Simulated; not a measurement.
# C4K2Cu2, r2SCAN: a self-consistent calculation at fixed positions

Program: an electronic-structure code (development build), plane waves with its own PAW datasets. The cell is strained, with displaced atoms. It was generated, and needn't be a real material.

## Input

Lengths are in Å, energies in eV and positions fractional. Keys for the starting density, mixing and convergence are left out.

```yaml
crystal:
  lattice:
    - [4.912786, -0.048929, -0.022023]
    - [-0.048929, 4.864435, 0.042036]
    - [-0.034125, 0.065136, 7.532168]
  atoms:
    - { symbol: C, position: [0.105054, 0.502145, 0.499162] }
    - { symbol: C, position: [0.480108, 0.134082, 0.008142] }
    - { symbol: C, position: [0.872702, 0.505086, 0.483064] }
    - { symbol: C, position: [0.497019, 0.884876, 0.991718] }
    - { symbol: K, position: [0.990663, 0.980009, 0.243866] }
    - { symbol: K, position: [0.974013, 0.990458, 0.744627] }
    - { symbol: Cu, position: [0.484115, 0.494912, 0.994964] }
    - { symbol: Cu, position: [0.512234, 0.501231, 0.515143] }
kpoints:
  mp_grid: { grid: [4, 4, 3], shift: [0.5, 0.5, 0.5] }
magnetization:
  spin_polarized: false
scf:
  occupations: { method: methfessel_paxton, width: 0.1641 }
  lower_state_search: "off"
hamiltonian:
  pseudopotentials: { kind: paw }
  xc: r2scan
basis:
  ecutwfc: 500
```

## Result

- Free energy: -17351.3523 eV per cell, -2168.9190 eV per atom (its zero depends on the PAW datasets)
- Energy extrapolated to zero smearing: -17351.3523 eV per cell
- Valence electrons: 72
- k-points at the start of the run: 24
- Spin: not polarised

Electrons near each atom are the smooth valence density's integral over a sphere (radii in Å: C 1.06, K 1.40, Cu 1.40). The spheres may overlap, only waves up to 11 Å⁻¹ are summed, and the values aren't ionic charges.

| Atom | Electrons |
|---|---|
| C 1 | 4.52 |
| C 2 | 4.48 |
| C 3 | 4.67 |
| C 4 | 4.36 |
| K 5 | 7.81 |
| K 6 | 7.79 |
| Cu 7 | 19.05 |
| Cu 8 | 18.85 |

Long-wave Fourier components of the smooth valence density, as the integral over the cell of the density times exp(-iG·r), in electrons:

| h k l | d, Å | Re | Im |
|---|---|---|---|
| 0 0 1 | 7.531 | 0.10 | 1.86 |
| 1 0 0 | 4.912 | -21.9 | 1.01 |
| 0 1 0 | 4.863 | -22.3 | 0.72 |
| 1 0 -1 | 4.131 | -10.3 | -1.30 |
| 0 1 1 | 4.118 | 10.8 | -2.70 |
| 1 0 1 | 4.098 | -11.3 | -6.01 |
| 0 1 -1 | 4.054 | 10.3 | 0.61 |
| 0 0 2 | 3.766 | 31.0 | -2.20 |
| 1 -1 0 | 3.491 | 34.5 | -0.69 |
| 1 1 0 | 3.422 | 33.4 | 2.73 |
| 1 -1 -1 | 3.190 | 1.70 | -0.10 |
| 1 -1 1 | 3.145 | -0.74 | 3.91 |
| 1 1 1 | 3.123 | -0.09 | 5.35 |
| 1 1 -1 | 3.108 | 0.20 | 1.33 |

This state isn't known to be the ground state.
